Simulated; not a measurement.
# Rb2Ru4, LDA with spin-orbit coupling: a self-consistent calculation at fixed positions

Program: an electronic-structure code (development build), plane waves with its own PAW datasets. The cell is a known structure type with other elements put in, at an estimated volume. It was generated, and needn't be a real material.

## Input

Lengths are in Å, energies in eV and positions fractional. Keys for the starting density, mixing and convergence are left out.

```yaml
crystal:
  lattice:
    - [0.0, 4.225349, 4.225349]
    - [4.225349, 0.0, 4.225349]
    - [4.225349, 4.225349, 0.0]
  atoms:
    - { symbol: Rb, position: [0.0, 0.0, 0.0] }
    - { symbol: Rb, position: [0.25, 0.25, 0.25] }
    - { symbol: Ru, position: [0.625, 0.625, 0.625], spin: 2, spin_axis: [0.0, 0.70711, 0.70711] }
    - { symbol: Ru, position: [0.125, 0.625, 0.625], spin: 2, spin_axis: [0.0, 0.70711, 0.70711] }
    - { symbol: Ru, position: [0.625, 0.625, 0.125], spin: 2, spin_axis: [0.0, 0.70711, 0.70711] }
    - { symbol: Ru, position: [0.625, 0.125, 0.625], spin: 2, spin_axis: [0.0, 0.70711, 0.70711] }
kpoints:
  mp_grid: { grid: [4, 4, 4], shift: [0.0, 0.0, 0.0] }
magnetization:
  noncollinear: true
  spin_orbit: true
scf:
  occupations: { method: fermi_dirac }
hamiltonian:
  pseudopotentials: { kind: paw_fr }
  xc: lda
basis:
  ecutwfc: 420
```

## Result

- Free energy: -29370.8510 eV per cell, -4895.1418 eV per atom (its zero depends on the PAW datasets)
- Energy extrapolated to zero smearing: -29370.7115 eV per cell
- Valence electrons: 82
- k-points at the start of the run: 18
- Spin: spinor wavefunctions
- Total spin moment of the cell: about (0.0, 3.9, 3.9) μB

Electrons near each atom are the smooth valence density's integral over a sphere (radii in Å: Rb 1.40, Ru 1.40). The spheres may overlap, only waves up to 11 Å⁻¹ are summed, and the values aren't ionic charges. The spin moments are the program's own, under a smooth weight round each atom that overlaps its neighbours', so an atom can show some of a neighbour's spin and they needn't add up to the total.

| Atom | Electrons | Spin moment (x, y, z), μB |
|---|---|---|
| Rb 1 | 7.52 | 0.00, 0.00, 0.00 |
| Rb 2 | 7.52 | 0.00, 0.00, 0.00 |
| Ru 3 | 14.68 | -0.01, 0.77, 0.77 |
| Ru 4 | 14.68 | 0.01, 0.77, 0.77 |
| Ru 5 | 14.68 | 0.00, 0.77, 0.77 |
| Ru 6 | 14.68 | 0.00, 0.77, 0.77 |

Long-wave Fourier components of the smooth valence density, as its integral over the cell times exp(-iG·r), in electrons:

| h k l | d, Å | Re | Im |
|---|---|---|---|
| 0 0 1 | 4.879 | -12.0 | 12.0 |
| 0 1 0 | 4.879 | -12.0 | 12.0 |
| 1 0 0 | 4.879 | -12.0 | 12.0 |
| 1 1 1 | 4.879 | -12.0 | -12.0 |
| 0 1 -1 | 2.988 | 8.22 | 0.00 |
| 1 0 -1 | 2.988 | 8.22 | 0.00 |
| 1 1 2 | 2.988 | 8.22 | 0.00 |
| 1 2 1 | 2.988 | 8.22 | 0.00 |
| 1 -1 0 | 2.988 | 8.22 | 0.00 |
| 2 1 1 | 2.988 | 8.22 | 0.00 |
| 0 1 2 | 2.548 | 14.7 | 14.7 |
| 0 2 1 | 2.548 | 14.7 | 14.7 |
| 1 0 2 | 2.548 | 14.7 | 14.7 |
| 1 2 2 | 2.548 | 14.7 | -14.7 |

This state isn't known to be the ground state.
